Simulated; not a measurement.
# Bi2O6Al2, PBE: a self-consistent calculation at fixed positions

Program: an electronic-structure code (development build), plane waves with its own PAW datasets. The cell matches entry 4002369 of the Crystallography Open Database, at 1.021 times its volume per atom.

## Input

Lengths are in Å, energies in eV and positions fractional. Keys for the starting density, mixing and convergence are left out.

```yaml
crystal:
  lattice:
    - [2.706264, 4.687382, 0.0]
    - [-2.706264, 4.687382, 0.0]
    - [0.0, -3.124922, 4.495236]
  atoms:
    - { symbol: Bi, position: [0.0, 0.0, 0.0] }
    - { symbol: Bi, position: [0.5, 0.5, 0.5] }
    - { symbol: O, position: [0.4907, 0.4354, 0.8743] }
    - { symbol: O, position: [0.9482, 0.4907, 0.8743] }
    - { symbol: O, position: [0.4354, 0.9482, 0.8743] }
    - { symbol: O, position: [0.4482, 0.9354, 0.3743] }
    - { symbol: O, position: [0.9354, 0.9907, 0.3743] }
    - { symbol: O, position: [0.9907, 0.4482, 0.3743] }
    - { symbol: Al, position: [0.2222, 0.2222, 0.6666] }
    - { symbol: Al, position: [0.7222, 0.7222, 0.1666] }
kpoints:
  mp_grid: { grid: [4, 4, 4], shift: [0.0, 0.0, 0.0] }
magnetization:
  spin_polarized: false
scf:
  occupations: { method: methfessel_paxton, width: 0.0499 }
  lower_state_search: "off"
hamiltonian:
  pseudopotentials: { kind: paw }
  xc: pbe
basis:
  ecutwfc: 420
```

## Result

- Free energy: -29278.3157 eV per cell, -2927.8316 eV per atom (its zero depends on the PAW datasets)
- Energy extrapolated to zero smearing: -29278.3157 eV per cell
- Valence electrons: 72
- k-points at the start of the run: 13
- Spin: not polarised

Electrons near each atom are the smooth valence density's integral over a sphere (radii in Å: Bi 1.40, O 0.95, Al 1.40). The spheres may overlap, only waves up to 11 Å⁻¹ are summed, and the values aren't ionic charges.

| Atom | Electrons |
|---|---|
| Bi 1 | 12.66 |
| Bi 2 | 12.66 |
| O 3 | 5.76 |
| O 4 | 5.76 |
| O 5 | 5.76 |
| O 6 | 5.76 |
| O 7 | 5.76 |
| O 8 | 5.76 |
| Al 9 | 3.63 |
| Al 10 | 3.63 |

Long-wave Fourier components of the smooth valence density, as its integral over the cell times exp(-iG·r), in electrons:

| h k l | d, Å | Re | Im |
|---|---|---|---|
| 1 1 0 | 3.849 | 9.62 | -6.68 |
| 0 1 -1 | 3.849 | 9.62 | 6.68 |
| 1 0 -1 | 3.849 | 9.62 | 6.68 |
| 0 1 1 | 2.737 | 9.63 | -6.17 |
| 1 0 1 | 2.737 | 9.63 | -6.17 |
| 1 1 -2 | 2.737 | 9.63 | 6.17 |
| 2 1 -1 | 2.706 | 5.88 | 0.00 |
| 1 2 -1 | 2.706 | 5.88 | 0.00 |
| 1 -1 0 | 2.706 | 5.88 | 0.00 |
| 1 2 0 | 2.318 | 3.59 | -3.51 |
| 2 1 0 | 2.318 | -3.59 | 3.51 |
| 2 1 -2 | 2.318 | 3.59 | 3.51 |
| 1 2 -2 | 2.318 | -3.59 | -3.51 |
| 1 -1 1 | 2.318 | 3.59 | -3.51 |

This state isn't known to be the ground state.
